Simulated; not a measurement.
# MgI2, PBE: a self-consistent calculation at fixed positions

Program: an electronic-structure code (development build), plane waves with its own PAW datasets. The cell is a slab in vacuum. It was generated, and needn't be a real material.

## Input

Lengths are in Å, energies in eV and positions fractional. Keys for the starting density, mixing and convergence are left out.

```yaml
crystal:
  lattice:
    - [4.015196, 0.0, 0.0]
    - [0.075982, -6.888732, 0.0]
    - [0.0, 0.0, 11.731214]
  atoms:
    - { symbol: Mg, position: [0.578339, 0.981284, 0.252846] }
    - { symbol: I, position: [0.042859, 0.740307, 0.158264] }
    - { symbol: I, position: [0.541103, 0.219854, 0.081105] }
kpoints:
  mp_grid: { grid: [5, 3, 1], shift: [0.5, 0.5, 0.0] }
magnetization:
  spin_polarized: false
scf:
  occupations: { method: fermi_dirac }
  lower_state_search: "off"
hamiltonian:
  pseudopotentials: { kind: paw }
  xc: pbe
basis:
  ecutwfc: 420
```

## Result

- Free energy: -16950.7250 eV per cell, -5650.2417 eV per atom (its zero depends on the PAW datasets)
- Energy extrapolated to zero smearing: -16950.7111 eV per cell
- Valence electrons: 44
- k-points at the start of the run: 8
- Spin: not polarised

Electrons near each atom are the smooth valence density's integral over a sphere (radii in Å: Mg 1.40, I 1.40). The spheres may overlap, only waves up to 11 Å⁻¹ are summed, and the values aren't ionic charges.

| Atom | Electrons |
|---|---|
| Mg 1 | 8.83 |
| I 2 | 15.09 |
| I 3 | 15.11 |

Long-wave Fourier components of the smooth valence density, as its integral over the cell times exp(-iG·r), in electrons:

| h k l | d, Å | Re | Im |
|---|---|---|---|
| 0 0 1 | 11.731 | 23.3 | -31.3 |
| 0 1 0 | 6.889 | 10.7 | 1.25 |
| 0 1 1 | 5.940 | 8.25 | -13.9 |
| 0 1 -1 | 5.940 | -4.27 | 4.42 |
| 0 0 2 | 5.866 | -7.12 | -25.8 |
| 0 1 2 | 4.466 | -5.56 | -14.5 |
| 0 1 -2 | 4.466 | -7.16 | -11.8 |
| 1 0 0 | 4.015 | -6.85 | 3.55 |
| 0 0 3 | 3.910 | -11.5 | -6.19 |
| 1 0 1 | 3.799 | -1.37 | 3.60 |
| 1 0 -1 | 3.799 | -6.24 | -1.75 |
| 1 1 0 | 3.486 | -3.76 | 25.2 |
| 1 -1 0 | 3.452 | -14.6 | -16.7 |
| 0 2 0 | 3.444 | -14.4 | -3.71 |

This state isn't known to be the ground state.
